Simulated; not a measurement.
# Ga2Co5InY6, a composed functional: a self-consistent calculation at fixed positions

Program: an electronic-structure code (development build), plane waves with its own PAW datasets. The cell is a crystal's, with a point defect. It was generated, and needn't be a real material.

## Input

Lengths are in Å, energies in eV and positions fractional. Keys for the starting density, mixing and convergence are left out.

```yaml
crystal:
  lattice:
    - [4.08851, -0.053292, 0.032615]
    - [2.109992, -5.164815, 0.140924]
    - [-0.103543, 0.320724, -13.476594]
  atoms:
    - { symbol: Ga, position: [0.983884, 0.043131, 0.014128] }
    - { symbol: Ga, position: [0.071286, 0.962223, 0.484946] }
    - { symbol: Co, position: [0.669922, 0.593237, 0.745439] }
    - { symbol: In, position: [0.347676, 0.378277, 0.252184] }
    - { symbol: "Y", position: [0.966811, 0.98258, 0.755293] }
    - { symbol: "Y", position: [0.93503, 0.964381, 0.239379] }
    - { symbol: Co, position: [0.573425, 0.875235, 0.9195] }
    - { symbol: Co, position: [0.450297, 0.18813, 0.407502] }
    - { symbol: Co, position: [0.441642, 0.119475, 0.063703] }
    - { symbol: Co, position: [0.565316, 0.863379, 0.575398] }
    - { symbol: "Y", position: [0.270068, 0.419058, 0.906509] }
    - { symbol: "Y", position: [0.71079, 0.604982, 0.402504] }
    - { symbol: "Y", position: [0.70439, 0.573718, 0.09544] }
    - { symbol: "Y", position: [0.331083, 0.405942, 0.605316] }
kpoints:
  mp_grid: { grid: [5, 4, 2], shift: [0.0, 0.0, 0.0] }
magnetization:
  spin_polarized: false
scf:
  occupations: { method: fermi_dirac, width: 0.1422 }
  lower_state_search: "off"
hamiltonian:
  pseudopotentials: { kind: paw }
  xc: { exchange: slater, correlation: pbe }
basis:
  ecutwfc: 420
```

## Result

- Free energy: -60128.7385 eV per cell, -4294.9099 eV per atom (its zero depends on the PAW datasets)
- Energy extrapolated to zero smearing: -60128.2426 eV per cell
- Valence electrons: 190
- k-points at the start of the run: 22
- Spin: not polarised

Electrons near each atom are the smooth valence density's integral over a sphere (radii in Å: Ga 1.40, Co 1.39, In 1.40, Y 1.40). The spheres may overlap, only waves up to 11 Å⁻¹ are summed, and the values aren't ionic charges.

| Atom | Electrons |
|---|---|
| Ga 1 | 12.57 |
| Ga 2 | 12.25 |
| Co 3 | 16.45 |
| In 4 | 11.90 |
| Y 5 | 8.82 |
| Y 6 | 9.00 |
| Co 7 | 16.73 |
| Co 8 | 16.71 |
| Co 9 | 17.15 |
| Co 10 | 16.67 |
| Y 11 | 8.92 |
| Y 12 | 9.01 |
| Y 13 | 8.94 |
| Y 14 | 8.87 |

Long-wave Fourier components of the smooth valence density, as its integral over the cell times exp(-iG·r), in electrons:

| h k l | d, Å | Re | Im |
|---|---|---|---|
| 0 0 1 | 13.464 | 2.11 | 2.15 |
| 0 0 2 | 6.732 | 25.2 | 2.35 |
| 0 1 0 | 5.133 | 27.5 | 1.37 |
| 0 1 -1 | 4.874 | 32.8 | -0.10 |
| 0 1 1 | 4.721 | -21.1 | -9.95 |
| 0 0 3 | 4.488 | 7.83 | -10.1 |
| 0 1 -2 | 4.179 | 34.0 | -3.35 |
| 0 1 2 | 3.991 | 40.7 | -4.81 |
| 1 1 0 | 3.831 | -25.6 | 2.78 |
| 1 0 0 | 3.765 | -39.4 | 8.39 |
| 1 1 -1 | 3.716 | -27.0 | 0.33 |
| 1 1 1 | 3.654 | 17.9 | -4.39 |
| 1 0 1 | 3.629 | -11.1 | 1.01 |
| 1 0 -1 | 3.622 | 17.0 | 6.72 |

This state isn't known to be the ground state.
